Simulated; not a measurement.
# Sb2TeSe2, PBE: a self-consistent calculation at fixed positions

Program: an electronic-structure code (development build), plane waves with its own PAW datasets. The cell is strained, with displaced atoms. It was generated, and needn't be a real material.

## Input

Lengths are in Å, energies in eV and positions fractional. Keys for the starting density, mixing and convergence are left out.

```yaml
crystal:
  lattice:
    - [2.089759, 3.472675, -0.033686]
    - [-1.919072, 3.374128, 0.01094]
    - [-0.163595, -2.313667, 9.593202]
  atoms:
    - { symbol: Sb, position: [0.403959, 0.340411, 0.180783] }
    - { symbol: Sb, position: [0.582455, 0.591923, 0.798049] }
    - { symbol: Te, position: [0.125826, 0.25861, 0.626904] }
    - { symbol: Se, position: [0.724302, 0.76668, 0.302064] }
    - { symbol: Se, position: [0.027921, 0.000923, 0.98134] }
kpoints:
  mp_grid: { grid: [5, 5, 2], shift: [0.0, 0.0, 0.0] }
magnetization:
  spin_polarized: false
scf:
  occupations: { method: gaussian, width: 0.0476 }
  lower_state_search: "off"
hamiltonian:
  pseudopotentials: { kind: paw }
  xc: pbe
basis:
  ecutwfc: 420
```

## Result

- Free energy: -30886.5684 eV per cell, -6177.3137 eV per atom (its zero depends on the PAW datasets)
- Energy extrapolated to zero smearing: -30886.5684 eV per cell
- Valence electrons: 78
- k-points at the start of the run: 26
- Spin: not polarised

Electrons near each atom are the smooth valence density's integral over a sphere (radii in Å: Sb 1.40, Te 1.40, Se 1.40). The spheres may overlap, only waves up to 11 Å⁻¹ are summed, and the values aren't ionic charges.

| Atom | Electrons |
|---|---|
| Sb 1 | 13.18 |
| Sb 2 | 13.08 |
| Te 3 | 14.17 |
| Se 4 | 15.22 |
| Se 5 | 15.04 |

Long-wave Fourier components of the smooth valence density, as the integral over the cell of the density times exp(-iG·r), in electrons:

| h k l | d, Å | Re | Im |
|---|---|---|---|
| 0 0 1 | 9.584 | 9.87 | -1.26 |
| 0 0 2 | 4.792 | -15.0 | -3.57 |
| 1 0 0 | 3.497 | 0.54 | 1.40 |
| 1 0 -1 | 3.449 | -5.90 | -9.09 |
| 1 1 -1 | 3.399 | 0.23 | -6.98 |
| 0 1 0 | 3.367 | -0.93 | -1.53 |
| 1 1 0 | 3.323 | -3.83 | -8.47 |
| 0 1 -1 | 3.282 | 0.93 | 4.61 |
| 0 0 3 | 3.195 | 11.0 | 13.6 |
| 1 0 1 | 3.143 | 7.85 | 5.67 |
| 1 1 -2 | 3.095 | 10.5 | -6.05 |
| 0 1 1 | 3.080 | 12.4 | -1.66 |
| 1 0 -2 | 3.041 | 42.2 | -6.64 |
| 1 1 1 | 2.932 | 39.0 | 14.4 |

This state isn't known to be the ground state.
